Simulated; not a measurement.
# Rh4As12, a composed functional: a self-consistent calculation at fixed positions

Program: an electronic-structure code (development build), plane waves with its own PAW datasets. The cell is strained, with displaced atoms. It was generated, and needn't be a real material.

## Input

Lengths are in Å, energies in eV and positions fractional. Keys for the starting density, mixing and convergence are left out.

```yaml
crystal:
  lattice:
    - [-4.227667, 4.231691, 4.224486]
    - [4.227276, -4.219171, 4.211575]
    - [4.21533, 4.206834, -4.211966]
  atoms:
    - { symbol: Rh, position: [0.496816, 0.502258, 0.510072] }
    - { symbol: Rh, position: [0.008013, 0.000707, 0.503082] }
    - { symbol: Rh, position: [0.486333, 0.997826, 0.999593] }
    - { symbol: Rh, position: [0.008114, 0.503673, 0.009378] }
    - { symbol: As, position: [0.48527, 0.151521, 0.35767] }
    - { symbol: As, position: [0.778584, 0.151778, 0.640425] }
    - { symbol: As, position: [0.512239, 0.850246, 0.655901] }
    - { symbol: As, position: [0.193147, 0.859134, 0.348381] }
    - { symbol: As, position: [0.350963, 0.500467, 0.145279] }
    - { symbol: As, position: [0.663482, 0.806851, 0.153398] }
    - { symbol: As, position: [0.661209, 0.51274, 0.876103] }
    - { symbol: As, position: [0.349574, 0.197194, 0.847697] }
    - { symbol: As, position: [0.125972, 0.340296, 0.480134] }
    - { symbol: As, position: [0.147455, 0.64812, 0.799121] }
    - { symbol: As, position: [0.86898, 0.665332, 0.509865] }
    - { symbol: As, position: [0.850303, 0.345304, 0.207419] }
kpoints:
  mp_grid: { grid: [3, 3, 3], shift: [0.5, 0.0, 0.5] }
magnetization:
  spin_polarized: false
scf:
  occupations: { method: fermi_dirac, width: 0.0602 }
  lower_state_search: "off"
hamiltonian:
  pseudopotentials: { kind: paw }
  xc: { exchange: { b88: 0.66, rpbe: 0.34 }, correlation: lyp }
basis:
  ecutwfc: 420
```

## Result

- Free energy: -84040.2742 eV per cell, -5252.5171 eV per atom (its zero depends on the PAW datasets)
- Energy extrapolated to zero smearing: -84040.2722 eV per cell
- Valence electrons: 248
- k-points at the start of the run: 14
- Spin: not polarised

Electrons near each atom are the smooth valence density's integral over a sphere (radii in Å: Rh 1.40, As 1.40). The spheres may overlap, only waves up to 11 Å⁻¹ are summed, and the values aren't ionic charges.

| Atom | Electrons |
|---|---|
| Rh 1 | 16.60 |
| Rh 2 | 16.80 |
| Rh 3 | 16.65 |
| Rh 4 | 16.68 |
| As 5 | 14.34 |
| As 6 | 14.24 |
| As 7 | 14.25 |
| As 8 | 14.35 |
| As 9 | 14.23 |
| As 10 | 14.29 |
| As 11 | 14.28 |
| As 12 | 14.33 |
| As 13 | 14.33 |
| As 14 | 14.31 |
| As 15 | 14.27 |
| As 16 | 14.32 |

Long-wave Fourier components of the smooth valence density, as the integral over the cell of the density times exp(-iG·r), in electrons:

| h k l | d, Å | Re | Im |
|---|---|---|---|
| 1 -1 0 | 5.977 | -17.8 | -2.81 |
| 1 0 0 | 5.975 | -14.9 | -1.15 |
| 1 0 -1 | 5.968 | -18.9 | 3.31 |
| 0 1 0 | 5.967 | -15.3 | 0.98 |
| 0 0 1 | 5.960 | -17.9 | -1.71 |
| 0 1 -1 | 5.957 | -18.3 | 1.86 |
| 1 -1 -1 | 4.221 | -33.6 | 0.90 |
| 1 -1 1 | 4.219 | -31.4 | -1.61 |
| 1 1 -1 | 4.218 | -32.9 | -1.02 |
| 2 -1 0 | 3.452 | -19.1 | -0.72 |
| 2 -1 -1 | 3.451 | -16.4 | 5.39 |
| 2 0 -1 | 3.450 | -23.5 | 1.71 |
| 1 -2 0 | 3.447 | -14.2 | -7.48 |
| 1 1 0 | 3.446 | -18.2 | 0.61 |

This state isn't known to be the ground state.
